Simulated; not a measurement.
# FeO3Ba, PBE: a self-consistent calculation at fixed positions

Program: an electronic-structure code (development build), plane waves with its own PAW datasets. The cell is disordered. It was generated, and needn't be a real material.

## Input

Lengths are in Å, energies in eV and positions fractional. Keys for the starting density, mixing and convergence are left out.

```yaml
crystal:
  lattice:
    - [4.197855, -0.472346, -0.441706]
    - [-1.401774, 4.18087, 0.434422]
    - [0.173871, -0.760392, 4.226052]
  atoms:
    - { symbol: Fe, position: [0.014005, 0.623506, 0.469436] }
    - { symbol: O, position: [0.524382, 0.652374, 0.491656] }
    - { symbol: O, position: [0.876083, 0.63407, 0.93381] }
    - { symbol: O, position: [0.152221, 0.264764, 0.774946] }
    - { symbol: Ba, position: [0.545792, 0.006747, 0.025307] }
kpoints:
  mp_grid: { grid: [5, 5, 4], shift: [0.5, 0.0, 0.5] }
magnetization:
  spin_polarized: false
scf:
  occupations: { method: fermi_dirac }
  lower_state_search: "off"
hamiltonian:
  pseudopotentials: { kind: paw }
  xc: pbe
basis:
  ecutwfc: 420
```

## Result

- Free energy: -12127.3595 eV per cell, -2425.4719 eV per atom (its zero depends on the PAW datasets)
- Energy extrapolated to zero smearing: -12127.2112 eV per cell
- Valence electrons: 44
- k-points at the start of the run: 50
- Spin: not polarised

Electrons near each atom are the smooth valence density's integral over a sphere (radii in Å: Fe 1.40, O 0.95, Ba 1.40). The spheres may overlap, only waves up to 11 Å⁻¹ are summed, and the values aren't ionic charges.

| Atom | Electrons |
|---|---|
| Fe 1 | 15.26 |
| O 2 | 5.46 |
| O 3 | 5.49 |
| O 4 | 5.36 |
| Ba 5 | 7.50 |

Long-wave Fourier components of the smooth valence density, as the integral over the cell of the density times exp(-iG·r), in electrons:

| h k l | d, Å | Re | Im |
|---|---|---|---|
| 0 0 1 | 4.266 | -6.87 | 3.62 |
| 0 1 0 | 3.980 | -10.7 | 11.7 |
| 1 0 0 | 3.825 | 9.31 | 0.51 |
| 1 -1 0 | 3.662 | -6.78 | -4.93 |
| 0 1 -1 | 3.088 | 6.59 | -8.88 |
| 1 0 -1 | 2.979 | -8.93 | 1.14 |
| 1 -1 1 | 2.807 | 1.12 | 6.21 |
| 0 1 1 | 2.759 | 14.6 | -9.04 |
| 1 -1 -1 | 2.751 | 5.19 | -4.11 |
| 1 0 1 | 2.732 | -3.92 | 5.45 |
| 1 1 0 | 2.304 | -12.8 | 3.08 |
| 1 -2 0 | 2.198 | -4.81 | 10.6 |
| 1 1 -1 | 2.135 | -3.05 | -0.60 |
| 0 0 2 | 2.133 | 11.9 | 6.62 |

This state isn't known to be the ground state. Spin polarisation was switched off, and a magnetic state may lie much lower.
